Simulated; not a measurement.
# Cl6Rb2V2Se, r2SCAN +U: a self-consistent calculation at fixed positions

Program: an electronic-structure code (development build), plane waves with its own PAW datasets. The cell is a crystal's, with a point defect. It was generated, and needn't be a real material.

## Input

Lengths are in Å, energies in eV and positions fractional. Keys for the starting density, mixing and convergence are left out.

```yaml
crystal:
  lattice:
    - [3.602007, 6.330047, -0.050322]
    - [-3.663276, 6.365421, -0.129681]
    - [0.066205, -0.0867, 6.083737]
  atoms:
    - { symbol: Cl, position: [0.139974, 0.174673, 0.26025] }
    - { symbol: Cl, position: [0.836358, 0.327614, 0.720599] }
    - { symbol: Cl, position: [0.68942, 0.162108, 0.266909] }
    - { symbol: Cl, position: [0.820788, 0.84675, 0.754476] }
    - { symbol: Cl, position: [0.170006, 0.679409, 0.260516] }
    - { symbol: Cl, position: [0.323831, 0.851835, 0.742413] }
    - { symbol: Rb, position: [0.674003, 0.681603, 0.27001] }
    - { symbol: Rb, position: [0.324524, 0.331574, 0.730779] }
    - { symbol: V, position: [0.013579, 0.005544, 0.99923] }
    - { symbol: V, position: [0.010039, 0.001422, 0.529416] }
    - { symbol: Se, position: [0.280547, 0.335938, 0.219581] }
kpoints:
  mp_grid: { grid: [3, 3, 3], shift: [0.5, 0.5, 0.0] }
magnetization:
  spin_polarized: false
scf:
  occupations: { method: fermi_dirac }
  lower_state_search: "off"
hamiltonian:
  pseudopotentials: { kind: paw }
  xc: r2scan
  hubbard:
    projectors: all-electron-ortho-atomic
    sites: [{ species: V, l: d, u: 4.56, j: 0.56 }]
basis:
  ecutwfc: 500
```

## Result

- Free energy: -24372.9011 eV per cell, -2215.7183 eV per atom (its zero depends on the PAW datasets)
- Energy extrapolated to zero smearing: -24372.8575 eV per cell
- Valence electrons: 102
- k-points at the start of the run: 14
- Spin: not polarised

Electrons near each atom are the smooth valence density's integral over a sphere (radii in Å: Cl 1.28, Rb 1.40, V 1.40, Se 1.40). The spheres may overlap, only waves up to 11 Å⁻¹ are summed, and the values aren't ionic charges.

| Atom | Electrons |
|---|---|
| Cl 1 | 6.67 |
| Cl 2 | 6.29 |
| Cl 3 | 6.30 |
| Cl 4 | 6.24 |
| Cl 5 | 6.37 |
| Cl 6 | 6.31 |
| Rb 7 | 7.43 |
| Rb 8 | 7.49 |
| V 9 | 11.89 |
| V 10 | 12.04 |
| Se 11 | 15.70 |

Eigenvalues of the Hubbard occupation matrices (for one spin):

- V 9 3d: 0.03 0.08 0.11 0.71 0.97
- V 10 3d: 0.06 0.10 0.13 0.62 0.97

Long-wave Fourier components of the smooth valence density, as its integral over the cell times exp(-iG·r), in electrons:

| h k l | d, Å | Re | Im |
|---|---|---|---|
| 1 1 0 | 6.346 | 11.2 | 6.80 |
| 0 1 0 | 6.330 | 16.5 | -13.2 |
| 1 0 0 | 6.279 | 21.0 | -14.9 |
| 0 0 1 | 6.081 | -1.44 | -11.7 |
| 0 1 -1 | 4.459 | 8.32 | -10.2 |
| 1 1 -1 | 4.454 | -9.30 | -8.27 |
| 1 0 1 | 4.378 | -9.96 | 0.05 |
| 1 0 -1 | 4.358 | 9.78 | -6.30 |
| 1 1 1 | 4.330 | 5.34 | 11.9 |
| 0 1 1 | 4.315 | -8.86 | 7.61 |
| 1 2 0 | 3.670 | 31.8 | 0.13 |
| 2 1 0 | 3.641 | 29.7 | 2.82 |
| 1 -1 0 | 3.632 | 31.4 | 5.23 |
| 1 2 -1 | 3.193 | -1.11 | 9.26 |

This state isn't known to be the ground state.
